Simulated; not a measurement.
# SiCr, PBE: a self-consistent calculation at fixed positions

Program: an electronic-structure code (development build), plane waves with its own PAW datasets. The cell is a known structure type with other elements put in, at an estimated volume. It was generated, and needn't be a real material.

## Input

Lengths are in Å, energies in eV and positions fractional. Keys for the starting density, mixing and convergence are left out.

```yaml
crystal:
  lattice:
    - [0.0, 2.36741629, 2.36741629]
    - [2.36741629, 0.0, 2.36741629]
    - [2.36741629, 2.36741629, 0.0]
  atoms:
    - { symbol: Si, position: [0.0, 0.0, 0.0] }
    - { symbol: Cr, position: [0.25, 0.25, 0.25], spin: 3, spin_axis: [1.0, 0.0, 0.0] }
kpoints:
  mp_grid: { grid: [7, 7, 7], shift: [0.0, 0.0, 0.0] }
magnetization:
  noncollinear: true
  spin_orbit: false
  spin_spiral: { q: [0.2, 0.0, 0.0] }
scf:
  occupations: { method: fermi_dirac }
hamiltonian:
  pseudopotentials: { kind: paw }
  xc: pbe
basis:
  ecutwfc: 420
```

## Result

- Free energy: -4009.3664 eV per cell, -2004.6832 eV per atom (its zero depends on the PAW datasets)
- Energy extrapolated to zero smearing: -4009.3352 eV per cell
- Valence electrons: 18
- k-points at the start of the run: 44
- Spin: spinor wavefunctions

Electrons near each atom are the smooth valence density's integral over a sphere (radii in Å: Si 1.40, Cr 1.40). The spheres may overlap, only waves up to 11 Å⁻¹ are summed, and the values aren't ionic charges. The spin moments are the program's own, under a smooth weight round each atom that overlaps its neighbours', so an atom can show some of a neighbour's spin and they needn't add up to the total. Each is in the spiral's frame at its atom.

| Atom | Electrons | Spin moment (x, y, z), μB |
|---|---|---|
| Si 1 | 4.81 | 0.15, 0.00, 0.00 |
| Cr 2 | 14.43 | 1.18, -0.01, 0.00 |

Long-wave Fourier components of the smooth valence density, as the integral over the cell of the density times exp(-iG·r), in electrons:

| h k l | d, Å | Re | Im |
|---|---|---|---|
| 0 0 1 | 2.734 | 0.85 | -8.84 |
| 0 1 0 | 2.734 | 0.85 | -8.84 |
| 1 0 0 | 2.734 | 0.85 | -8.85 |
| 1 1 1 | 2.734 | 0.85 | 8.84 |
| 0 1 1 | 2.367 | -7.41 | 0.00 |
| 1 0 1 | 2.367 | -7.41 | 0.00 |
| 1 1 0 | 2.367 | -7.41 | 0.00 |
| 0 1 -1 | 1.674 | 5.20 | 0.00 |
| 1 0 -1 | 1.674 | 5.21 | 0.00 |
| 1 1 2 | 1.674 | 5.20 | 0.00 |
| 1 2 1 | 1.674 | 5.20 | 0.00 |
| 1 -1 0 | 1.674 | 5.21 | 0.00 |
| 2 1 1 | 1.674 | 5.21 | 0.00 |
| 1 2 2 | 1.428 | -0.24 | -4.10 |

This state isn't known to be the ground state.
